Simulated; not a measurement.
# Gd2As2O8, PBE: a self-consistent calculation at fixed positions

Program: an electronic-structure code (development build), plane waves with its own PAW datasets. The cell is a known structure type with other elements put in, at an estimated volume. It was generated, and needn't be a real material.

## Input

Lengths are in Å, energies in eV and positions fractional. Keys for the starting density, mixing and convergence are left out.

```yaml
crystal:
  lattice:
    - [-3.779916, 3.779916, 3.313461]
    - [3.779916, -3.779916, 3.313461]
    - [3.779916, 3.779916, -3.313461]
  atoms:
    - { symbol: Gd, position: [0.0, 0.0, 0.0] }
    - { symbol: Gd, position: [0.75, 0.25, 0.5] }
    - { symbol: As, position: [0.5, 0.5, 0.0] }
    - { symbol: As, position: [0.25, 0.75, 0.5] }
    - { symbol: O, position: [0.514, 0.332, 0.182] }
    - { symbol: O, position: [0.082, 0.4, 0.318] }
    - { symbol: O, position: [0.15, 0.332, 0.818] }
    - { symbol: O, position: [0.082, 0.764, 0.682] }
    - { symbol: O, position: [0.236, 0.918, 0.318] }
    - { symbol: O, position: [0.668, 0.486, 0.818] }
    - { symbol: O, position: [0.6, 0.918, 0.682] }
    - { symbol: O, position: [0.668, 0.85, 0.182] }
kpoints:
  mp_grid: { grid: [4, 4, 4], shift: [0.5, 0.5, 0.5] }
magnetization:
  spin_polarized: false
scf:
  occupations: { method: cold, width: 0.0356 }
  lower_state_search: "off"
hamiltonian:
  pseudopotentials: { kind: paw }
  xc: pbe
basis:
  ecutwfc: 420
```

## Result

- Free energy: -32906.7108 eV per cell, -2742.2259 eV per atom (its zero depends on the PAW datasets)
- Energy extrapolated to zero smearing: -32906.7133 eV per cell
- Valence electrons: 114
- k-points at the start of the run: 11
- Spin: not polarised

Electrons near each atom are the smooth valence density's integral over a sphere (radii in Å: Gd 1.40, As 1.40, O 0.95). The spheres may overlap, only waves up to 11 Å⁻¹ are summed, and the values aren't ionic charges.

| Atom | Electrons |
|---|---|
| Gd 1 | 15.57 |
| Gd 2 | 15.57 |
| As 3 | 15.75 |
| As 4 | 15.75 |
| O 5 | 5.67 |
| O 6 | 5.67 |
| O 7 | 5.67 |
| O 8 | 5.67 |
| O 9 | 5.67 |
| O 10 | 5.67 |
| O 11 | 5.67 |
| O 12 | 5.67 |

Long-wave Fourier components of the smooth valence density, as its integral over the cell times exp(-iG·r), in electrons:

| h k l | d, Å | Re | Im |
|---|---|---|---|
| 0 1 0 | 4.983 | -0.30 | 0.30 |
| 0 1 -1 | 4.983 | -0.30 | -0.30 |
| 1 0 0 | 4.983 | -0.30 | -0.30 |
| 1 0 -1 | 4.983 | -0.30 | 0.30 |
| 1 -1 -1 | 3.780 | 53.5 | 0.00 |
| 1 -1 1 | 3.780 | 53.5 | 0.00 |
| 0 1 1 | 3.012 | -6.58 | -6.58 |
| 0 1 -2 | 3.012 | -6.58 | 6.58 |
| 1 0 1 | 3.012 | -6.58 | 6.58 |
| 1 0 -2 | 3.012 | -6.58 | -6.58 |
| 1 -2 0 | 3.012 | -6.58 | 6.58 |
| 1 -2 1 | 3.012 | -6.58 | -6.58 |
| 2 -1 0 | 3.012 | -6.58 | 6.58 |
| 2 -1 -1 | 3.012 | -6.58 | -6.58 |

A later search on this cell and these settings reached a state 9.2 meV per atom lower, so the state above isn't the ground state.
